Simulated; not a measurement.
# Zn8Si4Mg4, r2SCAN: a self-consistent calculation at fixed positions

Program: an electronic-structure code (development build), plane waves with its own PAW datasets. The cell is a known structure type with other elements put in, at an estimated volume. It was generated, and needn't be a real material.

## Input

Lengths are in Å, energies in eV and positions fractional. Keys for the starting density, mixing and convergence are left out.

```yaml
crystal:
  lattice:
    - [5.607635, 0.0, 0.0]
    - [0.0, 6.882604, 0.0]
    - [0.0, 0.0, 5.302538]
  atoms:
    - { symbol: Zn, position: [0.04855, 0.09562, 0.3472] }
    - { symbol: Zn, position: [0.95145, 0.90438, 0.8472] }
    - { symbol: Zn, position: [0.45145, 0.59562, 0.8472] }
    - { symbol: Zn, position: [0.54855, 0.40438, 0.3472] }
    - { symbol: Zn, position: [0.10859, 0.65527, 0.4102] }
    - { symbol: Zn, position: [0.89141, 0.34473, 0.9102] }
    - { symbol: Zn, position: [0.39141, 0.15527, 0.9102] }
    - { symbol: Zn, position: [0.60859, 0.84473, 0.4102] }
    - { symbol: Si, position: [0.0693, 0.1249, 0.0] }
    - { symbol: Si, position: [0.9307, 0.8751, 0.5] }
    - { symbol: Si, position: [0.4307, 0.6249, 0.5] }
    - { symbol: Si, position: [0.5693, 0.3751, 0.0] }
    - { symbol: Mg, position: [0.08448, 0.62255, 0.9866] }
    - { symbol: Mg, position: [0.91552, 0.37745, 0.4866] }
    - { symbol: Mg, position: [0.41552, 0.12255, 0.4866] }
    - { symbol: Mg, position: [0.58448, 0.87745, 0.9866] }
kpoints:
  mp_grid: { grid: [3, 3, 4], shift: [0.0, 0.5, 0.0] }
magnetization:
  spin_polarized: false
scf:
  occupations: { method: fermi_dirac }
  lower_state_search: "off"
hamiltonian:
  pseudopotentials: { kind: paw }
  xc: r2scan
basis:
  ecutwfc: 500
```

## Result

- Free energy: -36820.9345 eV per cell, -2301.3084 eV per atom (its zero depends on the PAW datasets)
- Energy extrapolated to zero smearing: -36820.8543 eV per cell
- Valence electrons: 152
- k-points at the start of the run: 12
- Spin: not polarised

Electrons near each atom are the smooth valence density's integral over a sphere (radii in Å: Zn 1.40, Si 1.40, Mg 1.40). The spheres may overlap, only waves up to 11 Å⁻¹ are summed, and the values aren't ionic charges.

| Atom | Electrons |
|---|---|
| Zn 1 | 12.63 |
| Zn 2 | 12.63 |
| Zn 3 | 12.63 |
| Zn 4 | 12.63 |
| Zn 5 | 12.56 |
| Zn 6 | 12.56 |
| Zn 7 | 12.56 |
| Zn 8 | 12.56 |
| Si 9 | 5.91 |
| Si 10 | 5.91 |
| Si 11 | 5.91 |
| Si 12 | 5.91 |
| Mg 13 | 9.67 |
| Mg 14 | 9.67 |
| Mg 15 | 9.67 |
| Mg 16 | 9.67 |

Long-wave Fourier components of the smooth valence density, as its integral over the cell times exp(-iG·r), in electrons:

| h k l | d, Å | Re | Im |
|---|---|---|---|
| 1 1 0 | 4.347 | -0.47 | 0.00 |
| 1 -1 0 | 4.347 | -0.47 | 0.00 |
| 0 1 1 | 4.200 | -2.70 | 1.54 |
| 0 1 -1 | 4.200 | 2.70 | 1.54 |
| 0 2 0 | 3.441 | 0.53 | 0.00 |
| 1 1 1 | 3.362 | -1.41 | 3.33 |
| 1 1 -1 | 3.362 | 1.41 | 3.33 |
| 1 -1 1 | 3.362 | -1.41 | 3.33 |
| 1 -1 -1 | 3.362 | 1.41 | 3.33 |
| 1 2 0 | 2.933 | -44.9 | 0.00 |
| 1 -2 0 | 2.933 | 44.9 | 0.00 |
| 2 0 0 | 2.804 | 49.1 | 0.00 |
| 0 0 2 | 2.651 | 32.0 | 62.2 |
| 2 1 0 | 2.597 | 29.4 | 0.00 |

This state isn't known to be the ground state.
